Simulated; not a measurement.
# As2I4, PBE: a self-consistent calculation at fixed positions

Program: an electronic-structure code (development build), plane waves with its own PAW datasets. The cell is a known structure type with other elements put in, then strained and with its atoms displaced. It was generated, and needn't be a real material.

## Input

Lengths are in Å, energies in eV and positions fractional. Keys for the starting density, mixing and convergence are left out.

```yaml
crystal:
  lattice:
    - [4.398908, 0.070333, -0.021359]
    - [1.103008, 6.729425, -0.058669]
    - [1.995517, 0.84282, 6.933674]
  atoms:
    - { symbol: As, position: [0.553537, 0.137726, 0.965238] }
    - { symbol: As, position: [0.333127, 0.837177, 0.065868] }
    - { symbol: I, position: [0.446135, 0.269151, 0.669939] }
    - { symbol: I, position: [0.599919, 0.791437, 0.296417] }
    - { symbol: I, position: [0.185904, 0.33987, 0.212641] }
    - { symbol: I, position: [0.853724, 0.644953, 0.790289] }
kpoints:
  mp_grid: { grid: [4, 3, 3], shift: [0.0, 0.0, 0.5] }
magnetization:
  spin_polarized: false
scf:
  occupations: { method: gaussian, width: 0.0118 }
  lower_state_search: "off"
hamiltonian:
  pseudopotentials: { kind: paw }
  xc: pbe
basis:
  ecutwfc: 420
```

## Result

- Free energy: -39762.4108 eV per cell, -6627.0685 eV per atom (its zero depends on the PAW datasets)
- Energy extrapolated to zero smearing: -39762.4108 eV per cell
- Valence electrons: 98
- k-points at the start of the run: 19
- Spin: not polarised

Electrons near each atom are the smooth valence density's integral over a sphere (radii in Å: As 1.40, I 1.40). The spheres may overlap, only waves up to 11 Å⁻¹ are summed, and the values aren't ionic charges.

| Atom | Electrons |
|---|---|
| As 1 | 14.32 |
| As 2 | 14.23 |
| I 3 | 15.20 |
| I 4 | 15.27 |
| I 5 | 15.14 |
| I 6 | 15.04 |

Long-wave Fourier components of the smooth valence density, as its integral over the cell times exp(-iG·r), in electrons:

| h k l | d, Å | Re | Im |
|---|---|---|---|
| 0 0 1 | 6.949 | 21.5 | -3.74 |
| 0 1 0 | 6.672 | 0.64 | 0.00 |
| 0 1 1 | 5.096 | 19.2 | -3.45 |
| 0 1 -1 | 4.572 | 0.73 | 9.64 |
| 1 0 0 | 4.190 | -26.6 | -4.64 |
| 1 0 1 | 4.070 | -19.5 | -3.83 |
| 1 1 1 | 3.838 | -22.8 | 1.70 |
| 1 1 0 | 3.803 | -34.3 | 6.56 |
| 0 0 2 | 3.475 | -18.3 | -6.50 |
| 1 -1 0 | 3.339 | -1.99 | -6.81 |
| 0 2 0 | 3.336 | -34.2 | 6.22 |
| 1 0 -1 | 3.245 | 8.86 | -6.82 |
| 0 1 2 | 3.228 | 6.21 | -2.55 |
| 1 -1 1 | 3.198 | 17.8 | -4.61 |

This state isn't known to be the ground state.
